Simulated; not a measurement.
# B4Ru8Ge8, r2SCAN: a self-consistent calculation at fixed positions

Program: an electronic-structure code (development build), plane waves with its own PAW datasets. The cell is a crystal's, with a point defect. It was generated, and needn't be a real material.

## Input

Lengths are in Å, energies in eV and positions fractional. Keys for the starting density, mixing and convergence are left out.

```yaml
crystal:
  lattice:
    - [-1.819506, 1.775272, 4.462308]
    - [5.800345, 1.761782, 4.614917]
    - [1.806016, 5.38715, -4.494445]
  atoms:
    - { symbol: B, position: [0.99489, 0.008388, 0.003736] }
    - { symbol: B, position: [0.493555, 0.50061, 0.001466] }
    - { symbol: Ru, position: [0.514172, 0.002197, 0.503376] }
    - { symbol: B, position: [0.005927, 0.499944, 0.496696] }
    - { symbol: Ru, position: [0.00077, 0.124995, 0.632777] }
    - { symbol: Ru, position: [0.495312, 0.622305, 0.624027] }
    - { symbol: Ru, position: [0.516502, 0.125099, 0.12854] }
    - { symbol: Ru, position: [0.01207, 0.619502, 0.127071] }
    - { symbol: Ru, position: [0.994216, 0.379636, 0.873706] }
    - { symbol: B, position: [0.50005, 0.877043, 0.877405] }
    - { symbol: Ru, position: [0.497519, 0.375179, 0.375174] }
    - { symbol: Ru, position: [0.005523, 0.871184, 0.378788] }
    - { symbol: Ge, position: [0.87426, 0.184261, 0.317795] }
    - { symbol: Ge, position: [0.364735, 0.691349, 0.31151] }
    - { symbol: Ge, position: [0.372115, 0.184829, 0.813767] }
    - { symbol: Ge, position: [0.878851, 0.682549, 0.817373] }
    - { symbol: Ge, position: [0.140288, 0.316778, 0.186619] }
    - { symbol: Ge, position: [0.622461, 0.819428, 0.184318] }
    - { symbol: Ge, position: [0.62214, 0.310954, 0.687815] }
    - { symbol: Ge, position: [0.133149, 0.810009, 0.680945] }
kpoints:
  mp_grid: { grid: [4, 3, 3], shift: [0.5, 0.5, 0.5] }
magnetization:
  spin_polarized: false
scf:
  occupations: { method: fermi_dirac }
  lower_state_search: "off"
hamiltonian:
  pseudopotentials: { kind: paw }
  xc: r2scan
basis:
  ecutwfc: 500
```

## Result

- Free energy: -82138.2766 eV per cell, -4106.9138 eV per atom (its zero depends on the PAW datasets)
- Energy extrapolated to zero smearing: -82138.1147 eV per cell
- Valence electrons: 252
- k-points at the start of the run: 18
- Spin: not polarised

Electrons near each atom are the smooth valence density's integral over a sphere (radii in Å: B 1.15, Ru 1.40, Ge 1.40). The spheres may overlap, only waves up to 11 Å⁻¹ are summed, and the values aren't ionic charges.

| Atom | Electrons |
|---|---|
| B 1 | 2.18 |
| B 2 | 2.18 |
| Ru 3 | 14.97 |
| B 4 | 2.19 |
| Ru 5 | 16.45 |
| Ru 6 | 16.43 |
| Ru 7 | 16.53 |
| Ru 8 | 16.50 |
| Ru 9 | 16.49 |
| B 10 | 2.83 |
| Ru 11 | 16.57 |
| Ru 12 | 16.66 |
| Ge 13 | 14.91 |
| Ge 14 | 14.99 |
| Ge 15 | 14.66 |
| Ge 16 | 14.51 |
| Ge 17 | 15.09 |
| Ge 18 | 14.37 |
| Ge 19 | 14.85 |
| Ge 20 | 14.68 |

Long-wave Fourier components of the smooth valence density, as its integral over the cell times exp(-iG·r), in electrons:

| h k l | d, Å | Re | Im |
|---|---|---|---|
| 0 1 0 | 7.117 | 2.92 | -8.72 |
| 0 0 1 | 6.676 | -20.4 | -7.97 |
| 0 1 1 | 5.208 | -11.0 | -11.4 |
| 1 0 -1 | 4.628 | 18.8 | -7.69 |
| 0 1 -1 | 4.588 | -22.5 | -0.23 |
| 1 1 0 | 4.584 | -1.73 | 12.5 |
| 1 1 -1 | 4.506 | -76.9 | -0.99 |
| 1 0 0 | 4.457 | -0.56 | -1.48 |
| 0 2 0 | 3.558 | -41.4 | -9.92 |
| 1 -1 -1 | 3.458 | -43.9 | -9.34 |
| 1 2 0 | 3.443 | -7.11 | 10.3 |
| 1 0 -2 | 3.373 | -7.26 | -8.92 |
| 0 0 2 | 3.338 | -42.4 | -9.51 |
| 0 2 1 | 3.319 | 1.06 | -6.32 |

This state isn't known to be the ground state.
